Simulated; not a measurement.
# MnGa6Eu2, PBE: a self-consistent calculation at fixed positions

Program: an electronic-structure code (development build), plane waves with its own PAW datasets. The cell is a known structure type with other elements put in, then strained and with its atoms displaced. It was generated, and needn't be a real material.

## Input

Lengths are in Å, energies in eV and positions fractional. Keys for the starting density, mixing and convergence are left out.

```yaml
crystal:
  lattice:
    - [0.004797, 4.545983, 4.518293]
    - [4.503147, -0.011864, 4.534954]
    - [4.506868, 4.566365, -0.015585]
  atoms:
    - { symbol: Mn, position: [0.576851, 0.452309, 0.47268] }
    - { symbol: Ga, position: [0.767647, 0.246213, 0.242749] }
    - { symbol: Ga, position: [0.237774, 0.783653, 0.196332] }
    - { symbol: Ga, position: [0.232989, 0.763111, 0.759418] }
    - { symbol: Ga, position: [0.793682, 0.195524, 0.754532] }
    - { symbol: Ga, position: [0.186882, 0.282543, 0.748946] }
    - { symbol: Ga, position: [0.756007, 0.766488, 0.240591] }
    - { symbol: Eu, position: [0.234614, 0.2338, 0.222293] }
    - { symbol: Eu, position: [0.719981, 0.820549, 0.710838] }
kpoints:
  mp_grid: { grid: [4, 4, 4], shift: [0.5, 0.0, 0.0] }
magnetization:
  spin_polarized: false
scf:
  occupations: { method: fermi_dirac }
  lower_state_search: "off"
hamiltonian:
  pseudopotentials: { kind: paw }
  xc: pbe
basis:
  ecutwfc: 420
```

## Result

- Free energy: -44118.2847 eV per cell, -4902.0316 eV per atom (its zero depends on the PAW datasets)
- Energy extrapolated to zero smearing: -44117.4196 eV per cell
- Valence electrons: 127
- k-points at the start of the run: 32
- Spin: not polarised

Electrons near each atom are the smooth valence density's integral over a sphere (radii in Å: Mn 1.40, Ga 1.40, Eu 1.40). The spheres may overlap, only waves up to 11 Å⁻¹ are summed, and the values aren't ionic charges.

| Atom | Electrons |
|---|---|
| Mn 1 | 15.05 |
| Ga 2 | 12.51 |
| Ga 3 | 11.88 |
| Ga 4 | 11.90 |
| Ga 5 | 12.12 |
| Ga 6 | 11.91 |
| Ga 7 | 12.05 |
| Eu 8 | 14.78 |
| Eu 9 | 14.79 |

Long-wave Fourier components of the smooth valence density, as its integral over the cell times exp(-iG·r), in electrons:

| h k l | d, Å | Re | Im |
|---|---|---|---|
| 0 0 1 | 5.249 | -8.16 | -1.83 |
| 0 1 0 | 5.244 | 0.92 | -4.64 |
| 1 1 1 | 5.226 | -13.4 | -0.39 |
| 1 0 0 | 5.218 | -1.73 | 6.46 |
| 1 0 1 | 4.562 | 10.4 | -9.67 |
| 1 1 0 | 4.534 | 9.45 | -3.59 |
| 0 1 1 | 4.503 | 7.50 | 7.72 |
| 0 1 -1 | 3.228 | 12.4 | -1.24 |
| 1 1 2 | 3.208 | 11.6 | 7.06 |
| 2 1 1 | 3.205 | 11.9 | -4.09 |
| 1 -1 0 | 3.202 | 7.84 | 6.42 |
| 1 2 1 | 3.195 | 9.21 | 9.82 |
| 1 0 -1 | 3.195 | 10.4 | -15.5 |
| 1 0 2 | 2.753 | -19.5 | -0.09 |

This state isn't known to be the ground state.
